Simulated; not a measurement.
# CdIn2Te4, a composed functional: a self-consistent calculation at fixed positions

Program: an electronic-structure code (development build), plane waves with its own PAW datasets. The cell is strained, with displaced atoms. It was generated, and needn't be a real material.

## Input

Lengths are in Å, energies in eV and positions fractional. Keys for the starting density, mixing and convergence are left out.

```yaml
crystal:
  lattice:
    - [-0.118462, 6.38581, 0.137802]
    - [5.846641, -0.118462, 0.015978]
    - [2.848123, 2.995972, -6.527216]
  atoms:
    - { symbol: Cd, position: [0.06681, 0.99499, 0.00704] }
    - { symbol: In, position: [0.524076, 0.528862, 0.914665] }
    - { symbol: In, position: [0.719606, 0.234371, 0.524811] }
    - { symbol: Te, position: [0.352241, 0.349762, 0.71055] }
    - { symbol: Te, position: [0.63165, 0.03259, 0.280891] }
    - { symbol: Te, position: [0.886562, 0.815555, 0.743309] }
    - { symbol: Te, position: [0.188941, 0.601711, 0.214227] }
kpoints:
  mp_grid: { grid: [3, 4, 3], shift: [0.5, 0.0, 0.5] }
magnetization:
  spin_polarized: false
scf:
  occupations: { method: fermi_dirac }
  lower_state_search: "off"
hamiltonian:
  pseudopotentials: { kind: paw }
  xc: { exchange: pbe, correlation: lyp }
basis:
  ecutwfc: 420
```

## Result

- Free energy: -47343.5230 eV per cell, -6763.3604 eV per atom (its zero depends on the PAW datasets)
- Energy extrapolated to zero smearing: -47343.5196 eV per cell
- Valence electrons: 110
- k-points at the start of the run: 19
- Spin: not polarised

Electrons near each atom are the smooth valence density's integral over a sphere (radii in Å: Cd 1.40, In 1.40, Te 1.40). The spheres may overlap, only waves up to 11 Å⁻¹ are summed, and the values aren't ionic charges.

| Atom | Electrons |
|---|---|
| Cd 1 | 18.91 |
| In 2 | 11.67 |
| In 3 | 11.52 |
| Te 4 | 14.37 |
| Te 5 | 14.11 |
| Te 6 | 14.27 |
| Te 7 | 14.19 |

Long-wave Fourier components of the smooth valence density, as its integral over the cell times exp(-iG·r), in electrons:

| h k l | d, Å | Re | Im |
|---|---|---|---|
| 0 0 1 | 6.599 | 13.0 | 6.68 |
| 1 0 0 | 5.841 | 1.35 | 0.55 |
| 1 0 1 | 5.649 | 9.72 | -18.6 |
| 0 1 0 | 5.356 | 7.88 | -1.35 |
| 0 1 1 | 5.331 | 8.08 | 6.39 |
| 1 -1 0 | 4.395 | 17.5 | 0.35 |
| 1 1 1 | 4.227 | 16.1 | -12.7 |
| 1 -1 -1 | 3.700 | 9.75 | -46.6 |
| 1 0 -1 | 3.696 | 14.6 | -15.4 |
| 1 -1 1 | 3.617 | 42.3 | 35.4 |
| 1 1 0 | 3.614 | 21.1 | 34.7 |
| 1 0 2 | 3.552 | -1.25 | -5.54 |
| 0 1 -1 | 3.526 | 0.94 | 22.1 |
| 1 1 2 | 3.508 | 43.2 | -39.5 |

This state isn't known to be the ground state.
